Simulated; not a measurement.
# Rb2V8P6, PBE: a self-consistent calculation at fixed positions

Program: an electronic-structure code (development build), plane waves with its own PAW datasets. The cell is a slab in vacuum. It was generated, and needn't be a real material.

## Input

Lengths are in Å, energies in eV and positions fractional. Keys for the starting density, mixing and convergence are left out.

```yaml
crystal:
  lattice:
    - [4.179461, 0.0, 0.0]
    - [0.342937, 12.10003, 0.0]
    - [0.0, 0.0, 18.944448]
  atoms:
    - { symbol: Rb, position: [0.495867, 0.498619, 0.020623] }
    - { symbol: Rb, position: [0.905882, 0.573274, 0.196007] }
    - { symbol: V, position: [0.48777, 0.935384, 0.093988] }
    - { symbol: V, position: [0.900253, 0.0229, 0.267317] }
    - { symbol: V, position: [0.926278, 0.151083, 0.119101] }
    - { symbol: V, position: [0.417456, 0.193152, 0.305091] }
    - { symbol: V, position: [0.451229, 0.31811, 0.164387] }
    - { symbol: V, position: [0.913306, 0.382124, 0.338021] }
    - { symbol: V, position: [0.935369, 0.759488, 0.044121] }
    - { symbol: V, position: [0.445933, 0.825546, 0.237231] }
    - { symbol: P, position: [0.463494, 0.763742, 0.114495] }
    - { symbol: P, position: [0.926796, 0.81744, 0.296132] }
    - { symbol: P, position: [0.911299, 0.330129, 0.10997] }
    - { symbol: P, position: [0.44779, 0.41922, 0.295188] }
    - { symbol: P, position: [0.92529, 0.002472, 0.019751] }
    - { symbol: P, position: [0.408512, 0.077945, 0.211216] }
kpoints:
  mp_grid: { grid: [4, 2, 1], shift: [0.0, 0.5, 0.0] }
magnetization:
  spin_polarized: false
scf:
  occupations: { method: fermi_dirac }
  lower_state_search: "off"
hamiltonian:
  pseudopotentials: { kind: paw }
  xc: pbe
basis:
  ecutwfc: 420
```

## Result

- Free energy: -34358.1035 eV per cell, -2147.3815 eV per atom (its zero depends on the PAW datasets)
- Energy extrapolated to zero smearing: -34357.5510 eV per cell
- Valence electrons: 152
- k-points at the start of the run: 4
- Spin: not polarised

Electrons near each atom are the smooth valence density's integral over a sphere (radii in Å: Rb 1.40, V 1.40, P 1.39). The spheres may overlap, only waves up to 11 Å⁻¹ are summed, and the values aren't ionic charges.

| Atom | Electrons |
|---|---|
| Rb 1 | 7.47 |
| Rb 2 | 7.50 |
| V 3 | 12.11 |
| V 4 | 11.92 |
| V 5 | 11.98 |
| V 6 | 11.86 |
| V 7 | 12.06 |
| V 8 | 12.04 |
| V 9 | 11.81 |
| V 10 | 12.03 |
| P 11 | 4.91 |
| P 12 | 4.51 |
| P 13 | 4.91 |
| P 14 | 4.71 |
| P 15 | 4.26 |
| P 16 | 4.69 |

Long-wave Fourier components of the smooth valence density, as its integral over the cell times exp(-iG·r), in electrons:

| h k l | d, Å | Re | Im |
|---|---|---|---|
| 0 0 1 | 18.944 | 49.8 | -109 |
| 0 1 0 | 12.100 | 16.8 | -11.0 |
| 0 1 1 | 10.197 | -6.07 | -1.94 |
| 0 1 -1 | 10.197 | 25.1 | 26.8 |
| 0 0 2 | 9.472 | -33.3 | -36.0 |
| 0 1 2 | 7.459 | 0.18 | 4.82 |
| 0 1 -2 | 7.459 | -16.6 | 29.4 |
| 0 0 3 | 6.315 | 12.6 | -1.46 |
| 0 2 0 | 6.050 | -7.14 | 18.8 |
| 0 2 1 | 5.763 | 12.0 | 8.58 |
| 0 2 -1 | 5.763 | -15.5 | -6.53 |
| 0 1 3 | 5.598 | -3.29 | 5.62 |
| 0 1 -3 | 5.598 | -4.65 | -1.20 |
| 0 2 2 | 5.099 | 1.16 | 3.33 |

This state isn't known to be the ground state.
